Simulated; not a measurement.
# O4Na2Ru2, r2SCAN: a self-consistent calculation at fixed positions

Program: an electronic-structure code (development build), plane waves with its own PAW datasets. The cell is a known structure type with other elements put in, at an estimated volume. It was generated, and needn't be a real material.

## Input

Lengths are in Å, energies in eV and positions fractional. Keys for the starting density, mixing and convergence are left out.

```yaml
crystal:
  lattice:
    - [2.87995791, 0.0, 0.0]
    - [0.0, 6.38446101, 0.0]
    - [0.0, 0.0, 4.82007655]
  atoms:
    - { symbol: O, position: [0.25, 0.172, 0.75] }
    - { symbol: O, position: [0.75, 0.828, 0.25] }
    - { symbol: Na, position: [0.25, 0.133, 0.25] }
    - { symbol: Na, position: [0.75, 0.867, 0.75] }
    - { symbol: O, position: [0.25, 0.582, 0.75] }
    - { symbol: O, position: [0.75, 0.418, 0.25] }
    - { symbol: Ru, position: [0.25, 0.6265, 0.25] }
    - { symbol: Ru, position: [0.75, 0.3735, 0.75] }
kpoints:
  mp_grid: { grid: [6, 3, 4], shift: [0.5, 0.5, 0.0] }
magnetization:
  spin_polarized: false
scf:
  occupations: { method: fermi_dirac }
  lower_state_search: "off"
hamiltonian:
  pseudopotentials: { kind: paw }
  xc: r2scan
basis:
  ecutwfc: 500
```

## Result

- Free energy: -17030.7378 eV per cell, -2128.8422 eV per atom (its zero depends on the PAW datasets)
- Energy extrapolated to zero smearing: -17030.5969 eV per cell
- Valence electrons: 74
- k-points at the start of the run: 18
- Spin: not polarised

Electrons near each atom are the smooth valence density's integral over a sphere (radii in Å: O 0.95, Na 1.40, Ru 1.40). The spheres may overlap, only waves up to 11 Å⁻¹ are summed, and the values aren't ionic charges.

| Atom | Electrons |
|---|---|
| O 1 | 5.79 |
| O 2 | 5.79 |
| Na 3 | 8.48 |
| Na 4 | 8.48 |
| O 5 | 5.76 |
| O 6 | 5.76 |
| Ru 7 | 15.73 |
| Ru 8 | 15.73 |

Long-wave Fourier components of the smooth valence density, as the integral over the cell of the density times exp(-iG·r), in electrons:

| h k l | d, Å | Re | Im |
|---|---|---|---|
| 0 1 0 | 6.385 | -13.1 | 0.00 |
| 0 1 1 | 3.847 | 9.53 | 0.00 |
| 0 1 -1 | 3.847 | -9.53 | 0.00 |
| 0 2 0 | 3.192 | -2.25 | 0.00 |
| 0 2 1 | 2.662 | -15.7 | 0.00 |
| 0 2 -1 | 2.662 | 15.7 | 0.00 |
| 1 1 0 | 2.625 | -0.52 | 0.00 |
| 1 -1 0 | 2.625 | 0.52 | 0.00 |
| 1 0 1 | 2.472 | -12.5 | 0.00 |
| 1 0 -1 | 2.472 | 12.5 | 0.00 |
| 0 0 2 | 2.410 | -42.2 | 0.00 |
| 1 1 1 | 2.305 | -0.54 | 0.00 |
| 1 1 -1 | 2.305 | 0.54 | 0.00 |
| 1 -1 1 | 2.305 | -0.54 | 0.00 |

This state isn't known to be the ground state.
